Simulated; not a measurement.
# CdCu4Sn, r2SCAN: a self-consistent calculation at fixed positions

Program: an electronic-structure code (development build), plane waves with its own PAW datasets. The cell is a known structure type with other elements put in, then strained and with its atoms displaced. It was generated, and needn't be a real material.

## Input

Lengths are in Å, energies in eV and positions fractional. Keys for the starting density, mixing and convergence are left out.

```yaml
crystal:
  lattice:
    - [-0.313324, 3.707212, 3.742955]
    - [3.447819, -0.160938, 3.590569]
    - [3.396263, 3.50327, -0.109383]
  atoms:
    - { symbol: Cd, position: [0.970682, 0.992924, 0.912603] }
    - { symbol: Cu, position: [0.352813, 0.372254, 0.338626] }
    - { symbol: Cu, position: [0.894243, 0.368968, 0.297425] }
    - { symbol: Cu, position: [0.351277, 0.464907, 0.879514] }
    - { symbol: Cu, position: [0.35214, 0.844817, 0.36623] }
    - { symbol: Sn, position: [0.722201, 0.78408, 0.713838] }
kpoints:
  mp_grid: { grid: [4, 4, 4], shift: [0.0, 0.0, 0.0] }
magnetization:
  spin_polarized: false
scf:
  occupations: { method: fermi_dirac }
  lower_state_search: "off"
hamiltonian:
  pseudopotentials: { kind: paw }
  xc: r2scan
basis:
  ecutwfc: 500
```

## Result

- Free energy: -40830.0959 eV per cell, -6805.0160 eV per atom (its zero depends on the PAW datasets)
- Energy extrapolated to zero smearing: -40830.0792 eV per cell
- Valence electrons: 110
- k-points at the start of the run: 36
- Spin: not polarised

Electrons near each atom are the smooth valence density's integral over a sphere (radii in Å: Cd 1.40, Cu 1.40, Sn 1.40). The spheres may overlap, only waves up to 11 Å⁻¹ are summed, and the values aren't ionic charges.

| Atom | Electrons |
|---|---|
| Cd 1 | 18.85 |
| Cu 2 | 18.78 |
| Cu 3 | 18.49 |
| Cu 4 | 18.90 |
| Cu 5 | 18.57 |
| Sn 6 | 12.20 |

Long-wave Fourier components of the smooth valence density, as its integral over the cell times exp(-iG·r), in electrons:

| h k l | d, Å | Re | Im |
|---|---|---|---|
| 1 0 0 | 4.486 | -2.52 | -16.4 |
| 0 1 0 | 4.245 | -11.2 | -3.08 |
| 0 0 1 | 4.161 | -1.17 | -12.3 |
| 1 1 1 | 3.994 | -7.43 | 22.5 |
| 1 1 0 | 3.714 | 13.1 | 3.23 |
| 1 0 1 | 3.672 | 1.24 | 6.21 |
| 0 1 1 | 3.559 | -13.6 | 8.77 |
| 1 -1 0 | 2.693 | 15.8 | 18.1 |
| 1 0 -1 | 2.666 | 21.4 | 0.63 |
| 2 1 1 | 2.619 | 13.5 | 4.82 |
| 0 1 -1 | 2.603 | 17.4 | -12.6 |
| 1 2 1 | 2.483 | 10.4 | -9.60 |
| 1 1 2 | 2.437 | 6.52 | 27.9 |
| 2 1 0 | 2.301 | 23.0 | -25.4 |

This state isn't known to be the ground state.
